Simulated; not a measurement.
# Al2Si2Na2, r2SCAN: a self-consistent calculation at fixed positions

Program: an electronic-structure code (development build), plane waves with its own PAW datasets. The cell is strained, with displaced atoms. It was generated, and needn't be a real material. It carries a charge of +1 e.

## Input

Lengths are in Å, energies in eV and positions fractional. Keys for the starting density, mixing and convergence are left out.

```yaml
crystal:
  lattice:
    - [4.028754, -0.023817, 0.012711]
    - [-0.023817, 4.04081, -0.000235]
    - [0.022684, -0.000419, 7.136697]
  atoms:
    - { symbol: Al, position: [0.743619, 0.246576, 0.995596], spin: 0.1667 }
    - { symbol: Al, position: [0.239755, 0.769708, 0.996517], spin: 0.1667 }
    - { symbol: Si, position: [0.257407, 0.247915, 0.229114], spin: 0.1667 }
    - { symbol: Si, position: [0.761629, 0.746773, 0.778501], spin: 0.1667 }
    - { symbol: Na, position: [0.249099, 0.256058, 0.620691], spin: 0.1667 }
    - { symbol: Na, position: [0.754958, 0.75275, 0.379966], spin: 0.1667 }
kpoints:
  mp_grid: { grid: [5, 5, 3], shift: [0.0, 0.5, 0.0] }
magnetization:
  spin_polarized: true
scf:
  occupations: { method: fermi_dirac, width: 0.0352 }
hamiltonian:
  pseudopotentials: { kind: paw }
  xc: r2scan
basis:
  ecutwfc: 500
total_charge: 1.0
```

## Result

- Free energy: -5342.4362 eV per cell, -890.4060 eV per atom (its zero depends on the PAW datasets)
- Energy extrapolated to zero smearing: -5342.4342 eV per cell
- Valence electrons: 31
- k-points at the start of the run: 38
- Spin: collinear, with every site's spin moment under 0.01 μB

Electrons near each atom are the smooth valence density's integral over a sphere (radii in Å: Al 1.40, Si 1.40, Na 1.40). The spheres may overlap, only waves up to 11 Å⁻¹ are summed, and the values aren't ionic charges.

| Atom | Electrons |
|---|---|
| Al 1 | 2.09 |
| Al 2 | 2.10 |
| Si 3 | 3.17 |
| Si 4 | 3.26 |
| Na 5 | 8.29 |
| Na 6 | 8.28 |

Long-wave Fourier components of the smooth valence density, as the integral over the cell of the density times exp(-iG·r), in electrons:

| h k l | d, Å | Re | Im |
|---|---|---|---|
| 0 0 1 | 7.137 | -6.65 | 0.12 |
| 0 1 0 | 4.041 | 0.02 | 0.02 |
| 1 0 0 | 4.029 | 0.36 | 0.01 |
| 0 0 2 | 3.568 | -0.52 | 0.24 |
| 1 0 1 | 3.518 | 6.35 | 0.14 |
| 0 1 -1 | 3.516 | -6.24 | 0.38 |
| 0 1 1 | 3.516 | 6.73 | -0.27 |
| 1 0 -1 | 3.499 | -6.69 | -0.01 |
| 1 -1 0 | 2.870 | 14.2 | -0.06 |
| 1 1 0 | 2.836 | -14.1 | 0.61 |
| 1 0 2 | 2.679 | -13.2 | 0.28 |
| 0 1 -2 | 2.675 | 13.2 | -0.27 |
| 0 1 2 | 2.675 | -13.1 | 0.39 |
| 1 -1 1 | 2.667 | -9.70 | -0.21 |

This state isn't known to be the ground state.
